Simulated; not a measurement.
# FeNi, PBEsol: a self-consistent calculation at fixed positions

Program: an electronic-structure code (development build), plane waves with its own PAW datasets. The cell is a known structure type with other elements put in, at an estimated volume, with no exact symmetry. It was generated, and needn't be a real material.

## Input

Lengths are in Å, energies in eV and positions fractional. Keys for the starting density, mixing and convergence are left out.

```yaml
crystal:
  lattice:
    - [2.75154827, -0.06080025, 0.17067684]
    - [-0.06481594, 2.67650167, 0.05861144]
    - [-0.01305912, 0.02382114, 2.85624158]
  atoms:
    - { symbol: Fe, position: [0.004595161, 0.018132344, 0.009472284], spin: 3.84, spin_axis: [0.0, 0.0, 1.0] }
    - { symbol: Ni, position: [0.515084456, 0.504363965, 0.495184387], spin: 1.92, spin_axis: [1.0, 0.0, 0.0] }
kpoints:
  mp_grid: { grid: [6, 7, 6], shift: [0.0, 0.5, 0.0] }
magnetization:
  noncollinear: true
  spin_orbit: false
scf:
  occupations: { method: fermi_dirac, width: 0.0684 }
hamiltonian:
  pseudopotentials: { kind: paw }
  xc: pbesol
basis:
  ecutwfc: 420
```

## Result

The moments were held by a constraint that the input above leaves out: spin_locking {"lock_directions": true}.

- Free energy: -10253.3094 eV per cell, -5126.6547 eV per atom (its zero depends on the PAW datasets)
- Energy extrapolated to zero smearing: -10253.2829 eV per cell
- Valence electrons: 34
- k-points at the start of the run: 128
- Spin: spinor wavefunctions
- Total spin moment of the cell: about (0.0, 0.0, 2.4) μB

Electrons near each atom are the smooth valence density's integral over a sphere (radii in Å: Fe 1.40, Ni 1.38). The spheres may overlap, only waves up to 11 Å⁻¹ are summed, and the values aren't ionic charges. The spin moments are the program's own, under a smooth weight round each atom that overlaps its neighbours', so an atom can show some of a neighbour's spin and they needn't add up to the total.

| Atom | Electrons | Spin moment (x, y, z), μB |
|---|---|---|
| Fe 1 | 16.08 | 0.00, 0.00, 2.32 |
| Ni 2 | 18.22 | 0.00, 0.00, 0.09 |

Long-wave Fourier components of the smooth valence density, as its integral over the cell times exp(-iG·r), in electrons:

| h k l | d, Å | Re | Im |
|---|---|---|---|
| 0 0 1 | 2.850 | -2.20 | -1.07 |
| 1 0 0 | 2.750 | -2.14 | 0.93 |
| 0 1 0 | 2.674 | -2.26 | -0.86 |
| 1 0 1 | 2.040 | 19.1 | -1.43 |
| 0 1 1 | 1.983 | 18.5 | -1.40 |
| 1 -1 0 | 1.963 | 18.4 | 0.00 |
| 1 0 -1 | 1.923 | 18.0 | -1.01 |
| 0 1 -1 | 1.919 | 18.0 | -1.01 |
| 1 1 0 | 1.874 | 17.5 | -2.31 |
| 1 -1 1 | 1.630 | -1.92 | 0.49 |
| 1 1 1 | 1.613 | -2.01 | -0.54 |
| 1 -1 -1 | 1.604 | -1.94 | 1.75 |
| 1 1 -1 | 1.522 | -1.79 | 0.70 |
| 0 0 2 | 1.425 | 12.7 | -0.21 |
